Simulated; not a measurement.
# Se4HgAl2, r2SCAN: a self-consistent calculation at fixed positions

Program: an electronic-structure code (development build), plane waves with its own PAW datasets. The cell is a crystal's, with a point defect. It was generated, and needn't be a real material.

## Input

Lengths are in Å, energies in eV and positions fractional. Keys for the starting density, mixing and convergence are left out.

```yaml
crystal:
  lattice:
    - [0.020357, 5.685938, -0.03369]
    - [5.848139, 0.020357, -0.016637]
    - [2.949899, 2.884843, -5.439405]
  atoms:
    - { symbol: Se, position: [0.776632, 0.275887, 0.49503] }
    - { symbol: Hg, position: [0.985996, 0.992306, 0.999511] }
    - { symbol: Se, position: [0.396685, 0.403087, 0.745979] }
    - { symbol: Al, position: [0.573978, 0.160531, 0.259383] }
    - { symbol: Se, position: [0.86473, 0.861384, 0.740045] }
    - { symbol: Se, position: [0.132068, 0.620008, 0.264325] }
    - { symbol: Al, position: [0.508334, 0.508075, 0.982914] }
kpoints:
  mp_grid: { grid: [4, 4, 4], shift: [0.0, 0.5, 0.0] }
magnetization:
  spin_polarized: false
scf:
  occupations: { method: fermi_dirac, width: 0.106 }
  lower_state_search: "off"
hamiltonian:
  pseudopotentials: { kind: paw }
  xc: r2scan
total_charge: 1
basis:
  ecutwfc: 500
```

## Result

- Free energy: -36826.8259 eV per cell, -5260.9751 eV per atom (its zero depends on the PAW datasets)
- Energy extrapolated to zero smearing: -36826.7660 eV per cell
- Valence electrons: 89
- k-points at the start of the run: 32
- Spin: not polarised

Electrons near each atom are the smooth valence density's integral over a sphere (radii in Å: Se 1.40, Hg 1.40, Al 1.40). The spheres may overlap, only waves up to 11 Å⁻¹ are summed, and the values aren't ionic charges.

| Atom | Electrons |
|---|---|
| Se 1 | 15.06 |
| Hg 2 | 18.64 |
| Se 3 | 15.04 |
| Al 4 | 1.87 |
| Se 5 | 15.08 |
| Se 6 | 15.09 |
| Al 7 | 2.44 |

Long-wave Fourier components of the smooth valence density, as its integral over the cell times exp(-iG·r), in electrons:

| h k l | d, Å | Re | Im |
|---|---|---|---|
| 0 0 1 | 5.414 | 2.42 | 12.1 |
| 0 1 1 | 5.158 | 22.9 | 19.6 |
| 0 1 0 | 5.133 | 1.17 | -1.85 |
| 1 0 1 | 5.058 | 0.69 | -21.2 |
| 1 0 0 | 5.010 | 23.2 | 7.60 |
| 1 1 1 | 4.091 | -6.73 | 5.41 |
| 1 -1 0 | 4.062 | 15.7 | 1.33 |
| 1 1 2 | 3.284 | 22.9 | -35.0 |
| 1 -1 1 | 3.256 | 25.6 | 35.3 |
| 1 1 0 | 3.244 | 26.6 | 32.5 |
| 1 -1 -1 | 3.242 | 24.9 | -34.6 |
| 0 1 2 | 3.079 | 20.1 | -21.1 |
| 0 1 -1 | 3.064 | 10.0 | 4.31 |
| 1 0 2 | 3.063 | 10.1 | 19.0 |

This state isn't known to be the ground state.
